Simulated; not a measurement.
# Y2F2O2, a composed functional: a self-consistent calculation at fixed positions

Program: an electronic-structure code (development build), plane waves with its own PAW datasets. The cell matches entry 2106385 of the Crystallography Open Database, at 1.033 times its volume per atom.

## Input

Lengths are in Å, energies in eV and positions fractional. Keys for the starting density, mixing and convergence are left out.

```yaml
crystal:
  lattice:
    - [3.838042, 0.0, 0.0]
    - [-1.919021, 3.323843, 0.0]
    - [-1.919021, 1.107948, 6.364731]
  atoms:
    - { symbol: "Y", position: [0.2412, 0.7588, 0.7236] }
    - { symbol: "Y", position: [0.7588, 0.2412, 0.2764] }
    - { symbol: F, position: [0.372, 0.628, 0.116] }
    - { symbol: F, position: [0.628, 0.372, 0.884] }
    - { symbol: O, position: [0.117, 0.883, 0.351] }
    - { symbol: O, position: [0.883, 0.117, 0.649] }
kpoints:
  mp_grid: { grid: [3, 3, 2], shift: [0, 0, 0] }
magnetization:
  spin_polarized: false
scf:
  occupations: { method: fermi_dirac }
hamiltonian:
  pseudopotentials: { kind: paw }
  xc: { preset: r2scan0, exx: 0.23 }
basis:
  ecutwfc: 500
```

## Result

The hybrid ran on the mesh above. Its free energy and density were then corrected to a 6×6×3 mesh, by adding the change that an r2SCAN run showed between the two meshes.

- Free energy: -10488.2069 eV per cell, -1748.0345 eV per atom (its zero depends on the PAW datasets)
- Valence electrons: 48
- k-points at the start of the run: 8
- Spin: not polarised

Electrons near each atom are the smooth valence density's integral over a sphere (radii in Å: Y 1.40, F 0.96, O 0.95). The spheres may overlap, only waves up to 11 Å⁻¹ are summed, and the values aren't ionic charges.

| Atom | Electrons |
|---|---|
| Y 1 | 8.84 |
| Y 2 | 8.84 |
| F 3 | 6.80 |
| F 4 | 6.80 |
| O 5 | 5.79 |
| O 6 | 5.79 |

Long-wave Fourier components of the smooth valence density, as its integral over the cell times exp(-iG·r), in electrons:

| h k l | d, Å | Re | Im |
|---|---|---|---|
| 0 0 1 | 6.365 | 0.20 | 0.00 |
| 0 1 0 | 3.275 | -0.08 | 0.00 |
| 1 0 0 | 3.275 | -0.08 | 0.00 |
| 1 -1 -1 | 3.275 | -0.08 | 0.00 |
| 0 0 2 | 3.182 | -12.1 | 0.00 |
| 1 0 -1 | 3.139 | -10.4 | 0.00 |
| 0 1 1 | 3.139 | -10.4 | 0.00 |
| 1 -1 0 | 3.139 | -10.4 | 0.00 |
| 1 0 1 | 2.728 | -9.89 | 0.00 |
| 0 1 -1 | 2.728 | -9.89 | 0.00 |
| 1 -1 -2 | 2.728 | -9.89 | 0.00 |
| 0 1 2 | 2.507 | 1.73 | 0.00 |
| 1 0 -2 | 2.507 | 1.73 | 0.00 |
| 1 -1 1 | 2.507 | 1.73 | 0.00 |

This state isn't known to be the ground state.
